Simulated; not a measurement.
# CuCrS2, r2SCAN +U: a self-consistent calculation at fixed positions

Program: an electronic-structure code (development build), plane waves with its own PAW datasets. The cell is strained, with displaced atoms. It was generated, and needn't be a real material.

## Input

Lengths are in Å, energies in eV and positions fractional. Keys for the starting density, mixing and convergence are left out.

```yaml
crystal:
  lattice:
    - [1.754397, 3.032643, 0.001621]
    - [-1.743365, 3.026274, -0.00399]
    - [0.00635, -2.022083, 6.266883]
  atoms:
    - { symbol: Cu, position: [0.173443, 0.095586, 0.435095], spin: 1.0 }
    - { symbol: Cr, position: [0.962488, 0.015578, 0.00458], spin: -3.0 }
    - { symbol: S, position: [0.305137, 0.371383, 0.820715] }
    - { symbol: S, position: [0.737961, 0.788302, 0.176261] }
kpoints:
  mp_grid: { grid: [6, 6, 3], shift: [0.5, 0.0, 0.5] }
magnetization:
  spin_polarized: true
scf:
  occupations: { method: fermi_dirac }
hamiltonian:
  pseudopotentials: { kind: paw }
  xc: r2scan
  hubbard:
    projectors: all-electron-ortho-atomic
    sites:
      - { species: Cr, l: d, u_eff: 3.26 }
      - { species: Cu, l: d, u_eff: 4.42 }
basis:
  ecutwfc: 500
```

## Result

- Free energy: -11824.1939 eV per cell, -2956.0485 eV per atom (its zero depends on the PAW datasets)
- Energy extrapolated to zero smearing: -11824.1921 eV per cell
- Valence electrons: 45
- k-points at the start of the run: 54
- Spin: collinear
- Total spin moment of the cell: about -3.0 μB

Electrons near each atom are the smooth valence density's integral over a sphere (radii in Å: Cu 1.40, Cr 1.40, S 1.32). The spheres may overlap, only waves up to 11 Å⁻¹ are summed, and the values aren't ionic charges. The spin moments are the program's own, from other spheres that don't overlap.

| Atom | Electrons | Spin moment, μB |
|---|---|---|
| Cu 1 | 18.29 | -0.01 |
| Cr 2 | 14.12 | -2.52 |
| S 3 | 5.64 | 0.08 |
| S 4 | 5.77 | 0.06 |

Long-wave Fourier components of the smooth valence density, as the integral over the cell of the density times exp(-iG·r), in electrons:

| h k l | d, Å | Re | Im |
|---|---|---|---|
| 0 0 1 | 6.266 | 0.62 | -7.29 |
| 0 0 2 | 3.133 | 16.3 | 10.2 |
| 1 0 0 | 2.996 | 14.8 | -10.6 |
| 1 1 -1 | 2.991 | 16.6 | 14.1 |
| 0 1 0 | 2.985 | 20.1 | -8.51 |
| 1 0 -1 | 2.885 | 2.99 | 17.5 |
| 1 1 0 | 2.883 | 3.80 | -10.3 |
| 0 1 -1 | 2.882 | -2.79 | 13.9 |
| 1 0 1 | 2.552 | 0.63 | 9.83 |
| 1 1 -2 | 2.547 | 0.01 | -8.41 |
| 0 1 1 | 2.540 | -2.49 | 0.17 |
| 0 1 -2 | 2.360 | 8.16 | -12.1 |
| 1 0 -2 | 2.358 | 1.23 | -9.55 |
| 1 1 1 | 2.358 | 2.09 | 14.8 |

This state isn't known to be the ground state.
